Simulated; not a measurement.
# O7SnAl2Si2, r2SCAN: a self-consistent calculation at fixed positions

Program: an electronic-structure code (development build), plane waves with its own PAW datasets. The cell is a known structure type with other elements put in, at an estimated volume. It was generated, and needn't be a real material.

## Input

Lengths are in Å, energies in eV and positions fractional. Keys for the starting density, mixing and convergence are left out.

```yaml
crystal:
  lattice:
    - [2.515271, 4.35657, 0.0]
    - [-2.515271, 4.35657, 0.0]
    - [0.0, -2.904376, 8.184668]
  atoms:
    - { symbol: O, position: [0.5, 0.4999, 0.4999] }
    - { symbol: O, position: [0.3205, 0.9572, 0.7927] }
    - { symbol: O, position: [0.515, 0.3205, 0.7927] }
    - { symbol: O, position: [0.9572, 0.515, 0.7927] }
    - { symbol: O, position: [0.485, 0.0428, 0.2073] }
    - { symbol: O, position: [0.0428, 0.6795, 0.2073] }
    - { symbol: O, position: [0.6795, 0.485, 0.2073] }
    - { symbol: Sn, position: [0.0, 0.0, 0.0] }
    - { symbol: Al, position: [0.5704, 0.5703, 0.7111] }
    - { symbol: Al, position: [0.4296, 0.4297, 0.2889] }
    - { symbol: Si, position: [0.7353, 0.7352, 0.2058] }
    - { symbol: Si, position: [0.2647, 0.2648, 0.7942] }
kpoints:
  mp_grid: { grid: [4, 4, 3], shift: [0.0, 0.0, 0.0] }
magnetization:
  spin_polarized: false
scf:
  occupations: { method: fermi_dirac }
  lower_state_search: "off"
hamiltonian:
  pseudopotentials: { kind: paw }
  xc: r2scan
basis:
  ecutwfc: 500
```

## Result

- Free energy: -12381.4999 eV per cell, -1031.7917 eV per atom (its zero depends on the PAW datasets)
- Energy extrapolated to zero smearing: -12381.4733 eV per cell
- Valence electrons: 70
- k-points at the start of the run: 26
- Spin: not polarised

Electrons near each atom are the smooth valence density's integral over a sphere (radii in Å: O 0.95, Sn 1.40, Al 1.40, Si 1.40). The spheres may overlap, only waves up to 11 Å⁻¹ are summed, and the values aren't ionic charges.

| Atom | Electrons |
|---|---|
| O 1 | 5.85 |
| O 2 | 6.09 |
| O 3 | 6.09 |
| O 4 | 6.09 |
| O 5 | 6.09 |
| O 6 | 6.09 |
| O 7 | 6.09 |
| Sn 8 | 12.05 |
| Al 9 | 4.29 |
| Al 10 | 4.30 |
| Si 11 | 9.40 |
| Si 12 | 9.40 |

Long-wave Fourier components of the smooth valence density, as its integral over the cell times exp(-iG·r), in electrons:

| h k l | d, Å | Re | Im |
|---|---|---|---|
| 0 0 1 | 8.185 | 16.8 | 0.00 |
| 0 1 0 | 4.290 | -2.45 | 0.00 |
| 1 0 0 | 4.290 | -2.44 | 0.00 |
| 1 1 -1 | 4.290 | -2.44 | 0.00 |
| 0 1 -1 | 4.106 | 6.46 | 0.00 |
| 1 0 -1 | 4.106 | 6.46 | 0.00 |
| 1 1 0 | 4.106 | 6.46 | 0.00 |
| 0 0 2 | 4.092 | -16.2 | 0.01 |
| 0 1 1 | 3.553 | 20.6 | 0.01 |
| 1 0 1 | 3.553 | 20.6 | 0.00 |
| 1 1 -2 | 3.553 | 20.6 | 0.00 |
| 0 1 -2 | 3.259 | 4.53 | 0.00 |
| 1 0 -2 | 3.259 | 4.53 | 0.01 |
| 1 1 1 | 3.259 | 4.53 | -0.01 |

This state isn't known to be the ground state.
